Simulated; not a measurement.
# Zr2Ti2As2, PBE: a self-consistent calculation at fixed positions

Program: an electronic-structure code (development build), plane waves with its own PAW datasets. The cell matches entry 4000091 of the Crystallography Open Database, at 1.020 times its volume per atom.

## Input

Lengths are in Å, energies in eV and positions fractional. Keys for the starting density, mixing and convergence are left out.

```yaml
crystal:
  lattice:
    - [0.0, 3.81807, 0.0]
    - [3.81807, 0.0, 0.0]
    - [1.909035, 1.909035, -7.450309]
  atoms:
    - { symbol: Zr, position: [0.32097, 0.32097, 0.35806] }
    - { symbol: Zr, position: [0.67903, 0.67903, 0.64194] }
    - { symbol: Ti, position: [0.5, 0.0, 0.0] }
    - { symbol: Ti, position: [0.0, 0.5, 0.0] }
    - { symbol: As, position: [0.13029, 0.13029, 0.73942] }
    - { symbol: As, position: [0.86971, 0.86971, 0.26058] }
kpoints:
  mp_grid: { grid: [5, 5, 3], shift: [0.0, 0.0, 0.5] }
magnetization:
  spin_polarized: false
scf:
  occupations: { method: fermi_dirac }
  lower_state_search: "off"
hamiltonian:
  pseudopotentials: { kind: paw }
  xc: pbe
basis:
  ecutwfc: 420
```

## Result

- Free energy: -23085.2982 eV per cell, -3847.5497 eV per atom (its zero depends on the PAW datasets)
- Energy extrapolated to zero smearing: -23085.2372 eV per cell
- Valence electrons: 78
- k-points at the start of the run: 24
- Spin: not polarised

Electrons near each atom are the smooth valence density's integral over a sphere (radii in Å: Zr 1.40, Ti 1.40, As 1.40). The spheres may overlap, only waves up to 11 Å⁻¹ are summed, and the values aren't ionic charges.

| Atom | Electrons |
|---|---|
| Zr 1 | 10.03 |
| Zr 2 | 10.03 |
| Ti 3 | 11.08 |
| Ti 4 | 11.08 |
| As 5 | 14.42 |
| As 6 | 14.42 |

Long-wave Fourier components of the smooth valence density, as its integral over the cell times exp(-iG·r), in electrons:

| h k l | d, Å | Re | Im |
|---|---|---|---|
| 0 0 1 | 7.450 | 6.84 | 0.00 |
| 0 0 2 | 3.725 | -8.54 | 0.00 |
| 0 1 0 | 3.699 | 9.09 | 0.00 |
| 0 1 1 | 3.699 | 9.09 | 0.00 |
| 1 0 0 | 3.699 | 9.09 | 0.00 |
| 1 0 1 | 3.699 | 9.09 | 0.00 |
| 0 1 2 | 3.027 | -4.16 | 0.00 |
| 0 1 -1 | 3.027 | -4.15 | 0.00 |
| 1 0 2 | 3.027 | -4.16 | 0.00 |
| 1 0 -1 | 3.027 | -4.15 | 0.00 |
| 1 1 1 | 2.700 | 15.8 | 0.00 |
| 1 -1 0 | 2.700 | 15.8 | 0.00 |
| 1 1 0 | 2.538 | -19.6 | 0.00 |
| 1 1 2 | 2.538 | -19.6 | 0.00 |

This state isn't known to be the ground state.
